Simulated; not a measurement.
# Br3I3O3, a composed functional: a self-consistent calculation at fixed positions

Program: an electronic-structure code (development build), plane waves with its own PAW datasets. The system is an isolated atom, molecule or cluster in a periodic box.

## Input

Lengths are in Å, energies in eV and positions fractional. Keys for the starting density, mixing and convergence are left out.

```yaml
crystal:
  lattice:
    - [10.001436, 0.0, 0.0]
    - [0.0, 14.725263, 0.0]
    - [0.0, 0.0, 10.743345]
  atoms:
    - { symbol: Br, position: [0.361711964, 0.549523946, 0.538468017] }
    - { symbol: I, position: [0.546847872, 0.449503336, 0.455682484] }
    - { symbol: I, position: [0.542268842, 0.659152185, 0.596165333] }
    - { symbol: Br, position: [0.368553875, 0.335518312, 0.398151082] }
    - { symbol: Br, position: [0.35152333, 0.761244469, 0.672752031] }
    - { symbol: O, position: [0.64847667, 0.557431476, 0.519032269] }
    - { symbol: I, position: [0.553915085, 0.238755531, 0.327247969] }
    - { symbol: O, position: [0.60214096, 0.717874688, 0.42864449] }
    - { symbol: O, position: [0.634084016, 0.396129759, 0.618168328] }
kpoints:
  mp_grid: { grid: [1, 1, 1], shift: [0.0, 0.0, 0.0] }
magnetization:
  spin_polarized: true
scf:
  occupations: { method: fermi_dirac }
hamiltonian:
  pseudopotentials: { kind: paw }
  xc: { exchange: r2scan, correlation: pbe }
total_charge: 1
basis:
  ecutwfc: 500
```

## Result

- Free energy: -32645.7885 eV per cell, -3627.3098 eV per atom (its zero depends on the PAW datasets)
- Energy extrapolated to zero smearing: -32645.7589 eV per cell
- Valence electrons: 89
- k-points at the start of the run: 1
- Spin: collinear
- Total spin moment of the cell: about -0.9 μB

Electrons near each atom are the smooth valence density's integral over a sphere (radii in Å: Br 1.40, I 1.40, O 0.95). The spheres may overlap, only waves up to 11 Å⁻¹ are summed, and the values aren't ionic charges. The spin moments are the program's own, from other spheres that don't overlap.

| Atom | Electrons | Spin moment, μB |
|---|---|---|
| Br 1 | 6.19 | -0.14 |
| I 2 | 15.10 | -0.07 |
| I 3 | 15.04 | -0.03 |
| Br 4 | 6.15 | -0.02 |
| Br 5 | 6.01 | 0.04 |
| O 6 | 5.69 | 0.02 |
| I 7 | 14.97 | -0.03 |
| O 8 | 5.36 | -0.19 |
| O 9 | 5.35 | -0.16 |

Long-wave Fourier components of the smooth valence density, as its integral over the cell times exp(-iG·r), in electrons:

| h k l | d, Å | Re | Im |
|---|---|---|---|
| 0 1 0 | 14.725 | -43.9 | -0.28 |
| 0 0 1 | 10.743 | -65.8 | -3.81 |
| 1 0 0 | 10.001 | -69.7 | 12.1 |
| 0 1 1 | 8.679 | 11.8 | -8.12 |
| 0 1 -1 | 8.679 | 65.0 | 0.18 |
| 1 1 0 | 8.274 | 37.1 | -6.36 |
| 1 -1 0 | 8.274 | 30.4 | -10.3 |
| 0 2 0 | 7.363 | -12.6 | -4.66 |
| 1 0 1 | 7.320 | 55.5 | -5.04 |
| 1 0 -1 | 7.320 | 47.2 | -16.4 |
| 1 1 1 | 6.555 | -3.04 | 16.1 |
| 1 1 -1 | 6.555 | -53.9 | 3.76 |
| 1 -1 1 | 6.555 | -49.5 | 4.55 |
| 1 -1 -1 | 6.555 | -12.1 | 4.80 |

This state isn't known to be the ground state.
